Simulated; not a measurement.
# Cs2S6Y2Zn2, LDA: a self-consistent calculation at fixed positions

Program: an electronic-structure code (development build), plane waves with its own PAW datasets. The cell is a known structure type with other elements put in, then strained and with its atoms displaced. It was generated, and needn't be a real material.

## Input

Lengths are in Å, energies in eV and positions fractional. Keys for the starting density, mixing and convergence are left out.

```yaml
crystal:
  lattice:
    - [4.009713, -0.05425, 0.00924]
    - [2.108449, -7.669123, 0.023097]
    - [-0.024386, 0.025536, -10.74312]
  atoms:
    - { symbol: Cs, position: [0.738486, 0.522773, 0.759275] }
    - { symbol: Cs, position: [0.244897, 0.484061, 0.244011] }
    - { symbol: S, position: [0.372429, 0.237148, 0.93953] }
    - { symbol: S, position: [0.634111, 0.756823, 0.439599] }
    - { symbol: S, position: [0.641499, 0.741342, 0.057829] }
    - { symbol: S, position: [0.37612, 0.248086, 0.557885] }
    - { symbol: "Y", position: [0.971479, 0.012617, 0.010736] }
    - { symbol: "Y", position: [0.984723, 0.001234, 0.50519] }
    - { symbol: S, position: [0.023741, 0.906861, 0.746188] }
    - { symbol: S, position: [0.923431, 0.10258, 0.250299] }
    - { symbol: Zn, position: [0.422055, 0.096568, 0.747688] }
    - { symbol: Zn, position: [0.566647, 0.903512, 0.244819] }
kpoints:
  mp_grid: { grid: [5, 3, 2], shift: [0.0, 0.5, 0.5] }
magnetization:
  spin_polarized: false
scf:
  occupations: { method: fermi_dirac, width: 0.0516 }
  lower_state_search: "off"
hamiltonian:
  pseudopotentials: { kind: paw }
  xc: lda
basis:
  ecutwfc: 420
```

## Result

- Free energy: -30228.7198 eV per cell, -2519.0600 eV per atom (its zero depends on the PAW datasets)
- Energy extrapolated to zero smearing: -30228.7198 eV per cell
- Valence electrons: 100
- k-points at the start of the run: 15
- Spin: not polarised

Electrons near each atom are the smooth valence density's integral over a sphere (radii in Å: Cs 1.40, S 1.32, Y 1.40, Zn 1.40). The spheres may overlap, only waves up to 11 Å⁻¹ are summed, and the values aren't ionic charges.

| Atom | Electrons |
|---|---|
| Cs 1 | 6.68 |
| Cs 2 | 6.69 |
| S 3 | 5.34 |
| S 4 | 5.28 |
| S 5 | 5.26 |
| S 6 | 5.30 |
| Y 7 | 8.79 |
| Y 8 | 8.80 |
| S 9 | 5.33 |
| S 10 | 5.34 |
| Zn 11 | 11.39 |
| Zn 12 | 11.34 |

Long-wave Fourier components of the smooth valence density, as its integral over the cell times exp(-iG·r), in electrons:

| h k l | d, Å | Re | Im |
|---|---|---|---|
| 0 0 1 | 10.743 | 0.79 | -0.36 |
| 0 1 0 | 7.640 | 31.7 | -0.73 |
| 0 1 -1 | 6.240 | -13.0 | -0.41 |
| 0 1 1 | 6.212 | 11.5 | -0.15 |
| 0 0 2 | 5.372 | -12.0 | -2.40 |
| 0 1 -2 | 4.404 | 1.86 | 1.51 |
| 0 1 2 | 4.384 | 1.99 | -2.74 |
| 1 1 0 | 3.903 | -10.6 | 1.73 |
| 1 0 0 | 3.852 | -7.16 | 2.78 |
| 0 2 0 | 3.820 | 15.9 | -2.43 |
| 1 1 -1 | 3.675 | -0.51 | -0.20 |
| 1 1 1 | 3.662 | -0.30 | -0.79 |
| 1 0 -1 | 3.629 | -5.93 | 1.01 |
| 1 0 1 | 3.622 | 5.58 | 0.72 |

This state isn't known to be the ground state.
